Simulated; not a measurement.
# Ca2H2Cl2, PBE: a self-consistent calculation at fixed positions

Program: an electronic-structure code (development build), plane waves with its own PAW datasets. The cell is a known structure type with other elements put in, then strained and with its atoms displaced. It was generated, and needn't be a real material.

## Input

Lengths are in Å, energies in eV and positions fractional. Keys for the starting density, mixing and convergence are left out.

```yaml
crystal:
  lattice:
    - [3.640783, 0.000707, 0.000377]
    - [0.000707, 3.624632, 0.003826]
    - [0.000773, 0.007846, 7.427556]
  atoms:
    - { symbol: Ca, position: [0.979236, 0.475624, 0.138795] }
    - { symbol: Ca, position: [0.504624, 0.986151, 0.88215] }
    - { symbol: H, position: [0.957945, 0.012449, 0.998436] }
    - { symbol: H, position: [0.534177, 0.481474, 0.013611] }
    - { symbol: Cl, position: [0.004288, 0.469966, 0.670561] }
    - { symbol: Cl, position: [0.448821, 0.032887, 0.319349] }
kpoints:
  mp_grid: { grid: [5, 5, 3], shift: [0.5, 0.0, 0.0] }
magnetization:
  spin_polarized: false
scf:
  occupations: { method: fermi_dirac, width: 0.0651 }
  lower_state_search: "off"
hamiltonian:
  pseudopotentials: { kind: paw }
  xc: pbe
basis:
  ecutwfc: 420
```

## Result

- Free energy: -5831.8954 eV per cell, -971.9826 eV per atom (its zero depends on the PAW datasets)
- Energy extrapolated to zero smearing: -5831.8954 eV per cell
- Valence electrons: 36
- k-points at the start of the run: 38
- Spin: not polarised

Electrons near each atom are the smooth valence density's integral over a sphere (radii in Å: Ca 1.40, H 0.66, Cl 1.28). The spheres may overlap, only waves up to 11 Å⁻¹ are summed, and the values aren't ionic charges.

| Atom | Electrons |
|---|---|
| Ca 1 | 8.69 |
| Ca 2 | 8.66 |
| H 3 | 0.77 |
| H 4 | 0.77 |
| Cl 5 | 6.20 |
| Cl 6 | 6.24 |

Long-wave Fourier components of the smooth valence density, as its integral over the cell times exp(-iG·r), in electrons:

| h k l | d, Å | Re | Im |
|---|---|---|---|
| 0 0 1 | 7.428 | 8.42 | -1.03 |
| 0 0 2 | 3.714 | -4.06 | -0.46 |
| 1 0 0 | 3.641 | 0.17 | -0.08 |
| 0 1 0 | 3.625 | 0.03 | -2.37 |
| 1 0 1 | 3.269 | -1.49 | 0.01 |
| 1 0 -1 | 3.269 | -0.35 | 3.24 |
| 0 1 1 | 3.260 | -0.33 | 2.02 |
| 0 1 -1 | 3.255 | 1.99 | -1.40 |
| 1 0 2 | 2.600 | 0.01 | -13.1 |
| 1 0 -2 | 2.600 | -2.24 | 14.9 |
| 0 1 2 | 2.597 | -0.15 | 15.0 |
| 0 1 -2 | 2.591 | 2.22 | -13.5 |
| 1 1 0 | 2.569 | -13.4 | -2.32 |
| 1 -1 0 | 2.568 | -13.3 | -0.11 |

This state isn't known to be the ground state.
